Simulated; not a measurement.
# CH4, r2SCAN: a self-consistent calculation at fixed positions

Program: an electronic-structure code (development build), plane waves with its own PAW datasets. The system is an isolated atom, molecule or cluster in a periodic box.

## Input

Lengths are in Å, energies in eV and positions fractional. Keys for the starting density, mixing and convergence are left out.

```yaml
crystal:
  lattice:
    - [10.159007, 0.0, 0.0]
    - [0.0, 10.053437, 0.0]
    - [0.0, 0.0, 9.941638]
  atoms:
    - { symbol: C, position: [0.488729456, 0.493320168, 0.511366729] }
    - { symbol: H, position: [0.544871827, 0.559392355, 0.435138607] }
    - { symbol: H, position: [0.574171918, 0.46146339, 0.564861393] }
    - { symbol: H, position: [0.425828082, 0.569700333, 0.560728494] }
    - { symbol: H, position: [0.44451305, 0.430299667, 0.452708213] }
kpoints:
  mp_grid: { grid: [1, 1, 1], shift: [0.0, 0.0, 0.0] }
magnetization:
  spin_polarized: false
scf:
  occupations: { method: gaussian, width: 0.0233 }
  lower_state_search: "off"
hamiltonian:
  pseudopotentials: { kind: paw }
  xc: r2scan
basis:
  ecutwfc: 500
```

## Result

- Free energy: -316.0849 eV per cell, -63.2170 eV per atom (its zero depends on the PAW datasets)
- Energy extrapolated to zero smearing: -316.0849 eV per cell
- Valence electrons: 8
- k-points at the start of the run: 1
- Spin: not polarised

Electrons near each atom are the smooth valence density's integral over a sphere (radii in Å: C 1.06, H 0.66). The spheres may overlap, only waves up to 11 Å⁻¹ are summed, and the values aren't ionic charges.

| Atom | Electrons |
|---|---|
| C 1 | 4.67 |
| H 2 | 0.81 |
| H 3 | 0.90 |
| H 4 | 0.84 |
| H 5 | 1.04 |

Long-wave Fourier components of the smooth valence density, as its integral over the cell times exp(-iG·r), in electrons:

| h k l | d, Å | Re | Im |
|---|---|---|---|
| 1 0 0 | 10.159 | -7.38 | -0.34 |
| 0 1 0 | 10.053 | -7.39 | -0.05 |
| 0 0 1 | 9.942 | -7.38 | 0.36 |
| 1 1 0 | 7.146 | 6.85 | 0.34 |
| 1 -1 0 | 7.146 | 6.80 | 0.24 |
| 1 0 1 | 7.105 | 6.85 | 0.03 |
| 1 0 -1 | 7.105 | 6.78 | 0.64 |
| 0 1 1 | 7.069 | 6.82 | -0.28 |
| 0 1 -1 | 7.069 | 6.83 | 0.41 |
| 1 1 1 | 5.803 | -6.35 | 0.09 |
| 1 1 -1 | 5.803 | -6.31 | -0.80 |
| 1 -1 1 | 5.803 | -6.32 | -0.07 |
| 1 -1 -1 | 5.803 | -6.27 | -0.37 |
| 2 0 0 | 5.080 | 5.78 | 0.57 |

This state isn't known to be the ground state.
